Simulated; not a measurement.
# O6W2, a composed functional: a self-consistent calculation at fixed positions

Program: an electronic-structure code (development build), plane waves with its own PAW datasets. The cell is strained, with displaced atoms. It was generated, and needn't be a real material.

## Input

Lengths are in Å, energies in eV and positions fractional. Keys for the starting density, mixing and convergence are left out.

```yaml
crystal:
  lattice:
    - [5.66428156, -0.02630411, -0.12198919]
    - [-0.02630411, 5.35502277, -0.1583217]
    - [-0.08219674, -0.10667772, 3.59348811]
  atoms:
    - { symbol: O, position: [0.21964114, 0.25550648, 0.45513002] }
    - { symbol: O, position: [0.74996978, 0.74666423, 0.51396016] }
    - { symbol: W, position: [0.26172845, 0.24982629, 0.94787785] }
    - { symbol: W, position: [0.75334432, 0.75021034, 0.08027677] }
    - { symbol: O, position: [0.00064768, 0.00644214, 0.01892315] }
    - { symbol: O, position: [0.49225831, 0.00489403, 0.99134426] }
    - { symbol: O, position: [0.50402861, 0.503122, 0.99283962] }
    - { symbol: O, position: [0.99828441, 0.49732885, 0.99035611] }
kpoints:
  mp_grid: { grid: [3, 4, 5], shift: [0.5, 0.0, 0.0] }
magnetization:
  spin_polarized: false
scf:
  occupations: { method: fermi_dirac }
  lower_state_search: "off"
hamiltonian:
  pseudopotentials: { kind: paw }
  xc:
    exchange: { pbe: { weight: 1.0, kappa: 0.507, mu: 0.219 } }
    correlation: lda
total_charge: 1
basis:
  ecutwfc: 420
```

## Result

- Free energy: -24360.3133 eV per cell, -3045.0392 eV per atom (its zero depends on the PAW datasets)
- Energy extrapolated to zero smearing: -24360.2358 eV per cell
- Valence electrons: 63
- k-points at the start of the run: 31
- Spin: not polarised

Electrons near each atom are the smooth valence density's integral over a sphere (radii in Å: O 0.95, W 1.40). The spheres may overlap, only waves up to 11 Å⁻¹ are summed, and the values aren't ionic charges.

| Atom | Electrons |
|---|---|
| O 1 | 5.91 |
| O 2 | 6.13 |
| W 3 | 13.50 |
| W 4 | 13.92 |
| O 5 | 5.63 |
| O 6 | 5.70 |
| O 7 | 5.73 |
| O 8 | 5.63 |

Long-wave Fourier components of the smooth valence density, as its integral over the cell times exp(-iG·r), in electrons:

| h k l | d, Å | Re | Im |
|---|---|---|---|
| 1 0 0 | 5.660 | 0.47 | 0.01 |
| 0 1 0 | 5.348 | -0.30 | -0.40 |
| 1 -1 0 | 3.910 | 27.7 | -0.07 |
| 1 1 0 | 3.865 | -27.6 | -0.73 |
| 0 0 1 | 3.586 | 25.0 | -2.11 |
| 1 0 -1 | 3.093 | -5.51 | 0.42 |
| 0 1 -1 | 3.064 | -3.96 | -0.22 |
| 1 0 1 | 2.970 | 2.83 | -1.91 |
| 0 1 1 | 2.900 | 4.16 | -1.60 |
| 2 0 0 | 2.830 | -4.37 | -0.02 |
| 1 1 -1 | 2.731 | -3.13 | -0.36 |
| 0 2 0 | 2.674 | -4.32 | -0.52 |
| 1 -1 1 | 2.659 | 3.60 | -4.13 |
| 1 -1 -1 | 2.626 | 2.79 | 1.00 |

This state isn't known to be the ground state.
